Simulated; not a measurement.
# Au3Mo3Mg3, PBE: a self-consistent calculation at fixed positions

Program: an electronic-structure code (development build), plane waves with its own PAW datasets. The cell is a known structure type with other elements put in, then strained and with its atoms displaced. It was generated, and needn't be a real material.

## Input

Lengths are in Å, energies in eV and positions fractional. Keys for the starting density, mixing and convergence are left out.

```yaml
crystal:
  lattice:
    - [7.143123, -0.011596, -0.100917]
    - [-3.581604, 5.975246, -0.042702]
    - [-0.046208, -0.049256, 3.298169]
  atoms:
    - { symbol: Au, position: [0.998204, 0.997933, 0.975289] }
    - { symbol: Au, position: [0.34994, 0.696393, 0.533377] }
    - { symbol: Au, position: [0.691294, 0.350685, 0.488762] }
    - { symbol: Mo, position: [0.268467, 0.002826, 0.480044] }
    - { symbol: Mo, position: [0.719482, 0.69498, 0.514404] }
    - { symbol: Mo, position: [0.015998, 0.297447, 0.550497] }
    - { symbol: Mg, position: [0.606503, 0.010072, 0.043021] }
    - { symbol: Mg, position: [0.410539, 0.386877, 0.052635] }
    - { symbol: Mg, position: [0.036127, 0.667125, 0.013574] }
kpoints:
  mp_grid: { grid: [3, 3, 6], shift: [0.5, 0.0, 0.5] }
magnetization:
  spin_polarized: false
scf:
  occupations: { method: fermi_dirac }
  lower_state_search: "off"
hamiltonian:
  pseudopotentials: { kind: paw }
  xc: pbe
basis:
  ecutwfc: 420
```

## Result

- Free energy: -60080.9194 eV per cell, -6675.6577 eV per atom (its zero depends on the PAW datasets)
- Energy extrapolated to zero smearing: -60080.7705 eV per cell
- Valence electrons: 129
- k-points at the start of the run: 27
- Spin: not polarised

Electrons near each atom are the smooth valence density's integral over a sphere (radii in Å: Au 1.40, Mo 1.40, Mg 1.40). The spheres may overlap, only waves up to 11 Å⁻¹ are summed, and the values aren't ionic charges.

| Atom | Electrons |
|---|---|
| Au 1 | 18.52 |
| Au 2 | 18.28 |
| Au 3 | 18.39 |
| Mo 4 | 12.97 |
| Mo 5 | 13.01 |
| Mo 6 | 12.77 |
| Mg 7 | 9.40 |
| Mg 8 | 9.44 |
| Mg 9 | 9.61 |

Long-wave Fourier components of the smooth valence density, as its integral over the cell times exp(-iG·r), in electrons:

| h k l | d, Å | Re | Im |
|---|---|---|---|
| 1 -1 0 | 6.138 | 1.87 | -5.22 |
| 1 0 0 | 6.117 | 3.18 | -0.35 |
| 0 1 0 | 5.967 | 3.36 | 3.50 |
| 2 -1 0 | 3.571 | 18.5 | 2.49 |
| 1 -2 0 | 3.481 | 12.2 | 0.16 |
| 1 1 0 | 3.470 | 20.5 | -8.79 |
| 0 0 1 | 3.296 | -15.7 | 0.95 |
| 2 -2 0 | 3.069 | 4.07 | -5.97 |
| 2 0 0 | 3.059 | 3.36 | -2.79 |
| 0 2 0 | 2.984 | -1.08 | 3.28 |
| 1 0 -1 | 2.951 | 12.0 | -7.44 |
| 0 1 -1 | 2.923 | 19.5 | 0.25 |
| 1 -1 -1 | 2.914 | 20.1 | -1.16 |
| 1 -1 1 | 2.894 | 9.12 | 0.53 |

This state isn't known to be the ground state.
